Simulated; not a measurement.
# Au5Lu2, PBEsol with spin-orbit coupling: a self-consistent calculation at fixed positions

Program: an electronic-structure code (development build), plane waves with its own PAW datasets. The cell is a crystal's, with a point defect. It was generated, and needn't be a real material.

## Input

Lengths are in Å, energies in eV and positions fractional. Keys for the starting density, mixing and convergence are left out.

```yaml
crystal:
  lattice:
    - [4.245975, 3.271535, 0.056526]
    - [4.478339, -3.564827, 0.232768]
    - [1.983323, 0.05404, -5.079832]
  atoms:
    - { symbol: Au, position: [0.998892, 0.009879, 0.684645] }
    - { symbol: Au, position: [0.005595, 0.022467, 0.283315] }
    - { symbol: Lu, position: [0.315193, 0.339273, 0.836256] }
    - { symbol: Lu, position: [0.649038, 0.652017, 0.146946] }
    - { symbol: Au, position: [0.402186, 0.889253, 0.679363] }
    - { symbol: Au, position: [0.10045, 0.617522, 0.296146] }
    - { symbol: Au, position: [0.89191, 0.410094, 0.706279] }
kpoints:
  mp_grid: { grid: [4, 4, 4], shift: [0.0, 0.5, 0.0] }
magnetization:
  noncollinear: true
  spin_orbit: true
scf:
  occupations: { method: fermi_dirac }
hamiltonian:
  pseudopotentials: { kind: paw_fr }
  xc: pbesol
basis:
  ecutwfc: 420
```

## Result

- Free energy: -94468.9839 eV per cell, -13495.5691 eV per atom (its zero depends on the PAW datasets)
- Energy extrapolated to zero smearing: -94468.9250 eV per cell
- Valence electrons: 145
- k-points at the start of the run: 32
- Spin: spinor wavefunctions, with every site's spin moment under 0.01 μB

Electrons near each atom are the smooth valence density's integral over a sphere (radii in Å: Au 1.40, Lu 1.40). The spheres may overlap, only waves up to 11 Å⁻¹ are summed, and the values aren't ionic charges.

| Atom | Electrons |
|---|---|
| Au 1 | 19.11 |
| Au 2 | 18.50 |
| Lu 3 | 22.95 |
| Lu 4 | 22.79 |
| Au 5 | 18.40 |
| Au 6 | 18.40 |
| Au 7 | 18.46 |

Long-wave Fourier components of the smooth valence density, as its integral over the cell times exp(-iG·r), in electrons:

| h k l | d, Å | Re | Im |
|---|---|---|---|
| 0 1 0 | 5.465 | -5.12 | 8.68 |
| 0 0 1 | 5.138 | -1.37 | 14.8 |
| 1 0 0 | 5.051 | 22.7 | -11.4 |
| 0 1 1 | 4.146 | 15.0 | 5.09 |
| 1 0 1 | 4.133 | -2.86 | -5.51 |
| 1 1 0 | 4.106 | -0.12 | -19.3 |
| 1 1 1 | 3.908 | -6.01 | -6.77 |
| 0 1 -1 | 3.440 | -49.8 | -9.50 |
| 1 -1 0 | 3.409 | 23.6 | 3.61 |
| 1 0 -1 | 3.234 | -35.5 | 11.3 |
| 1 -1 1 | 2.905 | 20.7 | -8.82 |
| 1 1 -1 | 2.785 | -16.0 | 10.6 |
| 1 -1 -1 | 2.781 | 24.4 | 10.8 |
| 0 2 0 | 2.733 | 15.8 | 4.41 |

This state isn't known to be the ground state.
